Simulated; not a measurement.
# NdBi2O4Br, PBE: a self-consistent calculation at fixed positions

Program: an electronic-structure code (development build), plane waves with its own PAW datasets. The cell is strained, with displaced atoms. It was generated, and needn't be a real material.

## Input

Lengths are in Å, energies in eV and positions fractional. Keys for the starting density, mixing and convergence are left out.

```yaml
crystal:
  lattice:
    - [3.885663, -0.069568, 0.082563]
    - [-0.069568, 4.034682, -0.000943]
    - [0.193801, -0.002215, 9.483279]
  atoms:
    - { symbol: Nd, position: [0.989602, 0.003541, 0.989703] }
    - { symbol: Bi, position: [0.473698, 0.53188, 0.716727] }
    - { symbol: Bi, position: [0.548615, 0.514193, 0.274743] }
    - { symbol: O, position: [0.507279, 0.998034, 0.811589] }
    - { symbol: O, position: [0.996357, 0.488775, 0.84725] }
    - { symbol: O, position: [0.504194, 0.96782, 0.181686] }
    - { symbol: O, position: [0.958745, 0.441252, 0.179419] }
    - { symbol: Br, position: [0.968402, 0.022763, 0.484582] }
kpoints:
  mp_grid: { grid: [5, 5, 2], shift: [0.0, 0.5, 0.5] }
magnetization:
  spin_polarized: false
scf:
  occupations: { method: fermi_dirac }
  lower_state_search: "off"
hamiltonian:
  pseudopotentials: { kind: paw }
  xc: pbe
basis:
  ecutwfc: 420
```

## Result

- Free energy: -37178.4204 eV per cell, -4647.3026 eV per atom (its zero depends on the PAW datasets)
- Energy extrapolated to zero smearing: -37178.1020 eV per cell
- Valence electrons: 75
- k-points at the start of the run: 25
- Spin: not polarised

Electrons near each atom are the smooth valence density's integral over a sphere (radii in Å: Nd 1.40, Bi 1.40, O 0.95, Br 1.40). The spheres may overlap, only waves up to 11 Å⁻¹ are summed, and the values aren't ionic charges.

| Atom | Electrons |
|---|---|
| Nd 1 | 11.42 |
| Bi 2 | 12.72 |
| Bi 3 | 13.22 |
| O 4 | 5.68 |
| O 5 | 5.66 |
| O 6 | 5.67 |
| O 7 | 5.80 |
| Br 8 | 6.06 |

Long-wave Fourier components of the smooth valence density, as its integral over the cell times exp(-iG·r), in electrons:

| h k l | d, Å | Re | Im |
|---|---|---|---|
| 0 0 1 | 9.477 | 11.7 | -0.41 |
| 0 0 2 | 4.739 | -18.8 | 1.72 |
| 0 1 0 | 4.033 | -6.34 | 0.90 |
| 1 0 0 | 3.881 | -6.45 | 4.48 |
| 0 1 1 | 3.712 | 5.31 | 0.12 |
| 0 1 -1 | 3.710 | 8.35 | -1.40 |
| 1 0 1 | 3.646 | 13.9 | 0.06 |
| 1 0 -1 | 3.541 | 3.45 | 0.81 |
| 0 0 3 | 3.159 | -5.47 | 2.91 |
| 0 1 2 | 3.072 | 22.6 | -1.18 |
| 0 1 -2 | 3.070 | 22.2 | -3.09 |
| 1 0 2 | 3.066 | 25.4 | 2.36 |
| 1 0 -2 | 2.943 | 25.3 | -4.25 |
| 1 -1 0 | 2.847 | 5.32 | 4.45 |

This state isn't known to be the ground state.
